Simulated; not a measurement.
# As2CaZn2, r2SCAN: a self-consistent calculation at fixed positions

Program: an electronic-structure code (development build), plane waves with its own PAW datasets. The cell is a known structure type with other elements put in, at an estimated volume. It was generated, and needn't be a real material.

## Input

Lengths are in Å, energies in eV and positions fractional. Keys for the starting density, mixing and convergence are left out.

```yaml
crystal:
  lattice:
    - [0.0, 4.35088, 0.0]
    - [4.35088, 0.0, 0.0]
    - [2.17544, 2.17544, -5.606538]
  atoms:
    - { symbol: As, position: [0.386, 0.386, 0.228] }
    - { symbol: As, position: [0.614, 0.614, 0.772] }
    - { symbol: Ca, position: [0.0, 0.0, 0.0] }
    - { symbol: Zn, position: [0.75, 0.25, 0.5] }
    - { symbol: Zn, position: [0.25, 0.75, 0.5] }
kpoints:
  mp_grid: { grid: [5, 5, 3], shift: [0.5, 0.5, 0.0] }
magnetization:
  spin_polarized: false
scf:
  occupations: { method: fermi_dirac }
  lower_state_search: "off"
hamiltonian:
  pseudopotentials: { kind: paw }
  xc: r2scan
basis:
  ecutwfc: 500
```

## Result

- Free energy: -18204.2086 eV per cell, -3640.8417 eV per atom (its zero depends on the PAW datasets)
- Energy extrapolated to zero smearing: -18204.1837 eV per cell
- Valence electrons: 64
- k-points at the start of the run: 24
- Spin: not polarised

Electrons near each atom are the smooth valence density's integral over a sphere (radii in Å: As 1.40, Ca 1.40, Zn 1.40). The spheres may overlap, only waves up to 11 Å⁻¹ are summed, and the values aren't ionic charges.

| Atom | Electrons |
|---|---|
| As 1 | 14.13 |
| As 2 | 14.13 |
| Ca 3 | 8.27 |
| Zn 4 | 11.18 |
| Zn 5 | 11.18 |

Long-wave Fourier components of the smooth valence density, as the integral over the cell of the density times exp(-iG·r), in electrons:

| h k l | d, Å | Re | Im |
|---|---|---|---|
| 0 0 1 | 5.606 | -9.66 | 0.00 |
| 0 1 0 | 4.056 | -11.1 | 0.00 |
| 0 1 1 | 4.056 | -11.1 | 0.00 |
| 1 0 0 | 4.056 | -11.1 | 0.00 |
| 1 0 1 | 4.056 | -11.1 | 0.00 |
| 1 1 1 | 3.076 | 9.00 | 0.00 |
| 1 -1 0 | 3.076 | 9.00 | 0.00 |
| 0 1 2 | 2.835 | 15.9 | 0.00 |
| 0 1 -1 | 2.835 | 15.9 | 0.00 |
| 1 0 2 | 2.835 | 15.9 | 0.00 |
| 1 0 -1 | 2.835 | 15.9 | 0.00 |
| 0 0 2 | 2.803 | 2.90 | 0.00 |
| 1 1 0 | 2.697 | 23.5 | 0.00 |
| 1 1 2 | 2.697 | 23.4 | 0.00 |

This state isn't known to be the ground state.
